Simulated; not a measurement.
# Sn2P2O6H2, PBE: a self-consistent calculation at fixed positions

Program: an electronic-structure code (development build), plane waves with its own PAW datasets. The cell is disordered. It was generated, and needn't be a real material.

## Input

Lengths are in Å, energies in eV and positions fractional. Keys for the starting density, mixing and convergence are left out.

```yaml
crystal:
  lattice:
    - [5.833467, -0.626031, -0.200298]
    - [-0.997921, 5.460293, 0.914669]
    - [1.333111, -0.445211, 6.219487]
  atoms:
    - { symbol: Sn, position: [0.051081, 0.260998, 0.304972] }
    - { symbol: Sn, position: [0.504153, 0.752389, 0.402974] }
    - { symbol: P, position: [0.973886, 0.795679, 0.054737] }
    - { symbol: P, position: [0.455462, 0.167601, 0.94802] }
    - { symbol: O, position: [0.903615, 0.434993, 0.830598] }
    - { symbol: O, position: [0.32088, 0.123933, 0.585407] }
    - { symbol: O, position: [0.688409, 0.692169, 0.775887] }
    - { symbol: O, position: [0.936055, 0.073754, 0.740803] }
    - { symbol: O, position: [0.684985, 0.386631, 0.573677] }
    - { symbol: O, position: [0.355969, 0.657724, 0.012406] }
    - { symbol: H, position: [0.720075, 0.401785, 0.174354] }
    - { symbol: H, position: [0.289166, 0.823197, 0.766825] }
kpoints:
  mp_grid: { grid: [3, 4, 3], shift: [0.5, 0.0, 0.0] }
magnetization:
  spin_polarized: false
scf:
  occupations: { method: fermi_dirac }
  lower_state_search: "off"
hamiltonian:
  pseudopotentials: { kind: paw }
  xc: pbe
basis:
  ecutwfc: 420
```

## Result

- Free energy: -16968.3026 eV per cell, -1414.0252 eV per atom (its zero depends on the PAW datasets)
- Energy extrapolated to zero smearing: -16968.1610 eV per cell
- Valence electrons: 76
- k-points at the start of the run: 19
- Spin: not polarised

Electrons near each atom are the smooth valence density's integral over a sphere (radii in Å: Sn 1.40, P 1.39, O 0.95, H 0.66). The spheres may overlap, only waves up to 11 Å⁻¹ are summed, and the values aren't ionic charges.

| Atom | Electrons |
|---|---|
| Sn 1 | 11.85 |
| Sn 2 | 11.82 |
| P 3 | 3.77 |
| P 4 | 3.61 |
| O 5 | 5.19 |
| O 6 | 5.24 |
| O 7 | 5.17 |
| O 8 | 5.18 |
| O 9 | 5.22 |
| O 10 | 5.27 |
| H 11 | 0.47 |
| H 12 | 0.40 |

Long-wave Fourier components of the smooth valence density, as its integral over the cell times exp(-iG·r), in electrons:

| h k l | d, Å | Re | Im |
|---|---|---|---|
| 0 0 1 | 6.230 | -7.00 | 3.03 |
| 1 0 0 | 5.505 | -1.24 | 2.47 |
| 0 1 0 | 5.358 | -3.60 | -1.80 |
| 1 0 1 | 4.626 | -3.25 | -1.99 |
| 1 -1 0 | 4.591 | 4.31 | 12.3 |
| 0 1 1 | 4.308 | -3.45 | 6.26 |
| 0 1 -1 | 3.854 | -3.38 | 4.86 |
| 1 -1 1 | 3.837 | 11.6 | -2.48 |
| 1 0 -1 | 3.759 | 16.5 | -1.29 |
| 1 -1 -1 | 3.569 | -18.8 | -3.58 |
| 1 1 0 | 3.367 | -0.69 | -25.8 |
| 1 1 1 | 3.240 | -0.61 | 13.9 |
| 0 0 2 | 3.115 | -3.45 | 8.97 |
| 1 0 2 | 2.988 | -18.8 | -6.62 |

This state isn't known to be the ground state.
